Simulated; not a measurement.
# S4Br4Mn2, a composed functional: a self-consistent calculation at fixed positions

Program: an electronic-structure code (development build), plane waves with its own PAW datasets. The cell is a known structure type with other elements put in, at an estimated volume. It was generated, and needn't be a real material.

## Input

Lengths are in Å, energies in eV and positions fractional. Keys for the starting density, mixing and convergence are left out.

```yaml
crystal:
  lattice:
    - [3.24808406, 5.53749214, 0.0]
    - [-3.18677281, 5.53749214, 0.0]
    - [-0.07281205, -3.04521782, 6.38134094]
  atoms:
    - { symbol: S, position: [0.0388, 0.7434, 0.1332] }
    - { symbol: S, position: [0.9612, 0.2566, 0.8668] }
    - { symbol: Br, position: [0.6519, 0.582, 0.2301] }
    - { symbol: Br, position: [0.3481, 0.418, 0.7699] }
    - { symbol: S, position: [0.0907, 0.0785, 0.3254] }
    - { symbol: S, position: [0.9093, 0.9215, 0.6746] }
    - { symbol: Mn, position: [0.2534, 0.8742, 0.0003] }
    - { symbol: Mn, position: [0.7466, 0.1258, 0.9997] }
    - { symbol: Br, position: [0.5222, 0.8284, 0.77] }
    - { symbol: Br, position: [0.4778, 0.1716, 0.23] }
kpoints:
  mp_grid: { grid: [4, 4, 3], shift: [0.0, 0.0, 0.5] }
magnetization:
  spin_polarized: false
scf:
  occupations: { method: gaussian, width: 0.0926 }
  lower_state_search: "off"
hamiltonian:
  pseudopotentials: { kind: paw }
  xc: { exchange: slater, correlation: lda }
basis:
  ecutwfc: 420
```

## Result

- Free energy: -21936.0056 eV per cell, -2193.6006 eV per atom (its zero depends on the PAW datasets)
- Energy extrapolated to zero smearing: -21935.9677 eV per cell
- Valence electrons: 82
- k-points at the start of the run: 26
- Spin: not polarised

Electrons near each atom are the smooth valence density's integral over a sphere (radii in Å: S 1.32, Br 1.40, Mn 1.40). The spheres may overlap, only waves up to 11 Å⁻¹ are summed, and the values aren't ionic charges.

| Atom | Electrons |
|---|---|
| S 1 | 5.15 |
| S 2 | 5.15 |
| Br 3 | 5.99 |
| Br 4 | 5.99 |
| S 5 | 5.14 |
| S 6 | 5.14 |
| Mn 7 | 14.42 |
| Mn 8 | 14.42 |
| Br 9 | 5.99 |
| Br 10 | 5.99 |

Long-wave Fourier components of the smooth valence density, as its integral over the cell times exp(-iG·r), in electrons:

| h k l | d, Å | Re | Im |
|---|---|---|---|
| 0 0 1 | 6.381 | 32.1 | 0.00 |
| 1 0 0 | 5.413 | -0.77 | 0.00 |
| 0 1 0 | 5.407 | 21.9 | 0.00 |
| 1 1 -1 | 5.158 | 19.0 | 0.00 |
| 1 1 0 | 4.998 | 19.0 | 0.00 |
| 1 0 -1 | 4.727 | -1.15 | 0.00 |
| 0 1 -1 | 4.679 | 14.7 | 0.00 |
| 0 1 1 | 3.731 | 12.3 | 0.00 |
| 1 0 1 | 3.711 | 0.64 | 0.00 |
| 1 1 -2 | 3.445 | 7.14 | 0.00 |
| 1 1 1 | 3.304 | 12.7 | 0.00 |
| 1 -1 0 | 3.217 | -7.82 | 0.00 |
| 2 1 -1 | 3.199 | -11.0 | 0.00 |
| 0 0 2 | 3.191 | 5.45 | 0.00 |

This state isn't known to be the ground state.
